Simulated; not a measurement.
# HoAs, PBEsol with spin-orbit coupling: a self-consistent calculation at fixed positions

Program: an electronic-structure code (development build), plane waves with its own PAW datasets. The cell is a known structure type with other elements put in, at an estimated volume. It was generated, and needn't be a real material.

## Input

Lengths are in Å, energies in eV and positions fractional. Keys for the starting density, mixing and convergence are left out.

```yaml
crystal:
  lattice:
    - [0.0, 2.88204, 2.88204]
    - [2.88204, 0.0, 2.88204]
    - [2.88204, 2.88204, 0.0]
  atoms:
    - { symbol: Ho, position: [0.5, 0.5, 0.5], spin: 4, spin_axis: [0.2768, 0.66401, 0.6946] }
    - { symbol: As, position: [0.0, 0.0, 0.0] }
kpoints:
  mp_grid: { grid: [5, 5, 5], shift: [0.0, 0.0, 0.0] }
magnetization:
  noncollinear: true
  spin_orbit: true
scf:
  occupations: { method: methfessel_paxton, width: 0.0102 }
hamiltonian:
  pseudopotentials: { kind: paw_fr }
  xc: pbesol
basis:
  ecutwfc: 420
```

## Result

- Free energy: -16036.6996 eV per cell, -8018.3498 eV per atom (its zero depends on the PAW datasets)
- Energy extrapolated to zero smearing: -16036.6996 eV per cell
- Valence electrons: 36
- k-points at the start of the run: 63
- Spin: spinor wavefunctions
- Total spin moment of the cell: about (2.2, 2.0, 2.1) μB

Electrons near each atom are the smooth valence density's integral over a sphere (radii in Å: Ho 1.40, As 1.40). The spheres may overlap, only waves up to 11 Å⁻¹ are summed, and the values aren't ionic charges. The spin moments are the program's own, under a smooth weight round each atom that overlaps its neighbours', so an atom can show some of a neighbour's spin and they needn't add up to the total.

| Atom | Electrons | Spin moment (x, y, z), μB |
|---|---|---|
| Ho 1 | 18.83 | 2.09, 1.89, 1.97 |
| As 2 | 14.23 | 0.02, 0.02, 0.02 |

Long-wave Fourier components of the smooth valence density, as its integral over the cell times exp(-iG·r), in electrons:

| h k l | d, Å | Re | Im |
|---|---|---|---|
| 0 1 0 | 3.328 | -3.57 | 0.00 |
| 1 0 0 | 3.328 | -3.57 | 0.00 |
| 1 1 1 | 3.328 | -3.57 | 0.00 |
| 0 0 1 | 3.328 | -3.57 | 0.00 |
| 0 1 1 | 2.882 | 22.9 | 0.00 |
| 1 0 1 | 2.882 | 22.9 | 0.00 |
| 1 1 0 | 2.882 | 22.9 | 0.00 |
| 0 1 -1 | 2.038 | 16.8 | 0.00 |
| 1 0 -1 | 2.038 | 16.8 | 0.00 |
| 1 1 2 | 2.038 | 16.8 | 0.00 |
| 1 2 1 | 2.038 | 16.8 | 0.00 |
| 1 -1 0 | 2.038 | 16.8 | 0.00 |
| 2 1 1 | 2.038 | 16.8 | 0.00 |
| 0 1 2 | 1.738 | -1.66 | 0.00 |

This state isn't known to be the ground state. An open f shell has many self-consistent states, and a run often ends in a higher one.
